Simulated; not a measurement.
# Zn6Na2Bi2, PBEsol: a self-consistent calculation at fixed positions

Program: an electronic-structure code (development build), plane waves with its own PAW datasets. The cell is a known structure type with other elements put in, at an estimated volume. It was generated, and needn't be a real material.

## Input

Lengths are in Å, energies in eV and positions fractional. Keys for the starting density, mixing and convergence are left out.

```yaml
crystal:
  lattice:
    - [2.968214, 5.141095, 0.0]
    - [-2.968214, 5.141095, 0.0]
    - [-2.968214, 1.713695, 5.701533]
  atoms:
    - { symbol: Zn, position: [0.436, 0.758, 0.288] }
    - { symbol: Zn, position: [0.806, 0.148, 0.288] }
    - { symbol: Zn, position: [0.046, 0.518, 0.288] }
    - { symbol: Zn, position: [0.564, 0.242, 0.712] }
    - { symbol: Zn, position: [0.194, 0.852, 0.712] }
    - { symbol: Zn, position: [0.954, 0.482, 0.712] }
    - { symbol: Na, position: [0.36, 0.28, 0.08] }
    - { symbol: Na, position: [0.64, 0.72, 0.92] }
    - { symbol: Bi, position: [0.16, 0.68, 0.48] }
    - { symbol: Bi, position: [0.84, 0.32, 0.52] }
kpoints:
  mp_grid: { grid: [4, 4, 3], shift: [0.0, 0.5, 0.0] }
magnetization:
  spin_polarized: false
scf:
  occupations: { method: gaussian, width: 0.0665 }
  lower_state_search: "off"
hamiltonian:
  pseudopotentials: { kind: paw }
  xc: pbesol
basis:
  ecutwfc: 420
```

## Result

- Free energy: -47099.2609 eV per cell, -4709.9261 eV per atom (its zero depends on the PAW datasets)
- Energy extrapolated to zero smearing: -47099.2556 eV per cell
- Valence electrons: 120
- k-points at the start of the run: 24
- Spin: not polarised

Electrons near each atom are the smooth valence density's integral over a sphere (radii in Å: Zn 1.40, Na 1.40, Bi 1.40). The spheres may overlap, only waves up to 11 Å⁻¹ are summed, and the values aren't ionic charges.

| Atom | Electrons |
|---|---|
| Zn 1 | 12.00 |
| Zn 2 | 12.00 |
| Zn 3 | 11.99 |
| Zn 4 | 12.00 |
| Zn 5 | 12.00 |
| Zn 6 | 11.99 |
| Na 7 | 8.63 |
| Na 8 | 8.63 |
| Bi 9 | 14.14 |
| Bi 10 | 14.14 |

Long-wave Fourier components of the smooth valence density, as its integral over the cell times exp(-iG·r), in electrons:

| h k l | d, Å | Re | Im |
|---|---|---|---|
| 0 0 1 | 5.702 | -25.2 | 0.00 |
| 1 0 0 | 4.923 | 10.2 | 0.00 |
| 0 1 1 | 4.923 | 10.2 | 0.00 |
| 1 1 0 | 4.923 | 10.2 | 0.00 |
| 0 1 0 | 4.406 | -18.9 | 0.00 |
| 1 0 -1 | 4.406 | -18.9 | 0.00 |
| 1 1 1 | 4.406 | -18.9 | 0.00 |
| 1 0 1 | 3.288 | -21.0 | 0.00 |
| 1 1 -1 | 3.288 | -21.0 | 0.00 |
| 0 1 2 | 3.288 | -21.0 | 0.00 |
| 2 1 0 | 2.968 | 5.53 | 0.00 |
| 1 2 1 | 2.968 | 5.52 | 0.00 |
| 1 -1 -1 | 2.968 | 5.52 | 0.00 |
| 0 0 2 | 2.851 | -21.9 | 0.00 |

This state isn't known to be the ground state.
